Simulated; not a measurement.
# Sc3CoH4, PBE0: a self-consistent calculation at fixed positions

Program: an electronic-structure code (development build), plane waves with its own PAW datasets. The cell is a known structure type with other elements put in, at an estimated volume. It was generated, and needn't be a real material.

## Input

Lengths are in Å, energies in eV and positions fractional. Keys for the starting density, mixing and convergence are left out.

```yaml
crystal:
  lattice:
    - [0.0, 4.347859, 0.0]
    - [3.206754, 0.0, 0.0]
    - [1.603377, 2.17393, -5.997531]
  atoms:
    - { symbol: Sc, position: [0.5, 0.0, 0.0] }
    - { symbol: Sc, position: [0.19002, 0.19002, 0.61996] }
    - { symbol: Sc, position: [0.80998, 0.80998, 0.38004] }
    - { symbol: Co, position: [0.0, 0.5, 0.0] }
    - { symbol: H, position: [0.5298, 0.3708, 0.2584] }
    - { symbol: H, position: [0.2118, 0.3708, 0.2584] }
    - { symbol: H, position: [0.4702, 0.6292, 0.7416] }
    - { symbol: H, position: [0.7882, 0.6292, 0.7416] }
kpoints:
  mp_grid: { grid: [3, 4, 2], shift: [0, 0, 0] }
magnetization:
  spin_polarized: false
scf:
  occupations: { method: fermi_dirac }
hamiltonian:
  pseudopotentials: { kind: paw }
  xc: pbe0
basis:
  ecutwfc: 420
```

## Result

The hybrid ran on the mesh above. Its free energy and density were then corrected to a 5×6×3 mesh, by adding the change that a PBE run showed between the two meshes.

- Free energy: -11596.5644 eV per cell, -1449.5705 eV per atom (its zero depends on the PAW datasets)
- Valence electrons: 54
- k-points at the start of the run: 14
- Spin: not polarised

Electrons near each atom are the smooth valence density's integral over a sphere (radii in Å: Sc 1.40, Co 1.39, H 0.66). The spheres may overlap, only waves up to 11 Å⁻¹ are summed, and the values aren't ionic charges.

| Atom | Electrons |
|---|---|
| Sc 1 | 9.58 |
| Sc 2 | 9.59 |
| Sc 3 | 9.59 |
| Co 4 | 16.81 |
| H 5 | 0.63 |
| H 6 | 0.63 |
| H 7 | 0.63 |
| H 8 | 0.63 |

Long-wave Fourier components of the smooth valence density, as its integral over the cell times exp(-iG·r), in electrons:

| h k l | d, Å | Re | Im |
|---|---|---|---|
| 0 0 1 | 5.997 | 11.2 | 0.00 |
| 1 0 0 | 4.088 | 11.2 | 0.00 |
| 1 0 1 | 4.088 | 11.2 | 0.00 |
| 0 1 0 | 3.098 | -3.53 | 0.00 |
| 0 1 1 | 3.098 | -3.53 | 0.00 |
| 0 0 2 | 2.999 | 17.2 | 0.00 |
| 1 0 2 | 2.943 | -3.60 | 0.00 |
| 1 0 -1 | 2.943 | -3.60 | 0.00 |
| 1 1 1 | 2.581 | -5.02 | 0.00 |
| 1 -1 0 | 2.581 | -5.03 | 0.00 |
| 0 1 2 | 2.502 | -14.0 | 0.00 |
| 0 1 -1 | 2.502 | -14.0 | 0.00 |
| 1 1 0 | 2.371 | -23.1 | 0.00 |
| 1 1 2 | 2.371 | -23.1 | 0.00 |

This state isn't known to be the ground state.
